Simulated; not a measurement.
# Mo2Te2Co, PBE: a self-consistent calculation at fixed positions

Program: an electronic-structure code (development build), plane waves with its own PAW datasets. The cell is a crystal's, with a point defect. It was generated, and needn't be a real material.

## Input

Lengths are in Å, energies in eV and positions fractional. Keys for the starting density, mixing and convergence are left out.

```yaml
crystal:
  lattice:
    - [5.286835, -0.111415, 0.083233]
    - [-0.107352, 5.088712, -0.074364]
    - [0.14038, -0.130169, 9.172687]
  atoms:
    - { symbol: Mo, position: [0.985092, 0.026847, 0.542747] }
    - { symbol: Mo, position: [0.509582, 0.531877, 0.468196] }
    - { symbol: Te, position: [0.992805, 0.9226, 0.005844] }
    - { symbol: Te, position: [0.442799, 0.549298, 0.991324] }
    - { symbol: Co, position: [0.472209, 0.967966, 0.710451] }
kpoints:
  mp_grid: { grid: [4, 4, 2], shift: [0.0, 0.0, 0.0] }
magnetization:
  spin_polarized: false
scf:
  occupations: { method: fermi_dirac }
  lower_state_search: "off"
hamiltonian:
  pseudopotentials: { kind: paw }
  xc: pbe
basis:
  ecutwfc: 420
```

## Result

- Free energy: -28981.9360 eV per cell, -5796.3872 eV per atom (its zero depends on the PAW datasets)
- Energy extrapolated to zero smearing: -28981.6200 eV per cell
- Valence electrons: 77
- k-points at the start of the run: 20
- Spin: not polarised

Electrons near each atom are the smooth valence density's integral over a sphere (radii in Å: Mo 1.40, Te 1.40, Co 1.39). The spheres may overlap, only waves up to 11 Å⁻¹ are summed, and the values aren't ionic charges.

| Atom | Electrons |
|---|---|
| Mo 1 | 11.94 |
| Mo 2 | 11.95 |
| Te 3 | 13.82 |
| Te 4 | 13.82 |
| Co 5 | 15.82 |

Long-wave Fourier components of the smooth valence density, as its integral over the cell times exp(-iG·r), in electrons:

| h k l | d, Å | Re | Im |
|---|---|---|---|
| 0 0 1 | 9.167 | 0.60 | 17.0 |
| 1 0 0 | 5.282 | -14.1 | -4.93 |
| 0 1 0 | 5.084 | 13.9 | 13.4 |
| 1 0 1 | 4.637 | 7.21 | -15.1 |
| 0 0 2 | 4.583 | 30.3 | -8.12 |
| 1 0 -1 | 4.518 | 2.02 | 5.58 |
| 0 1 -1 | 4.499 | -2.31 | -9.14 |
| 0 1 1 | 4.394 | -6.21 | 25.6 |
| 1 -1 0 | 3.741 | 22.8 | 6.19 |
| 1 1 0 | 3.589 | 24.6 | -2.00 |
| 1 -1 1 | 3.516 | 3.40 | -13.7 |
| 1 0 2 | 3.514 | 11.1 | -3.14 |
| 0 1 -2 | 3.452 | -12.5 | 21.7 |
| 1 -1 -1 | 3.414 | 5.83 | 10.8 |

This state isn't known to be the ground state.
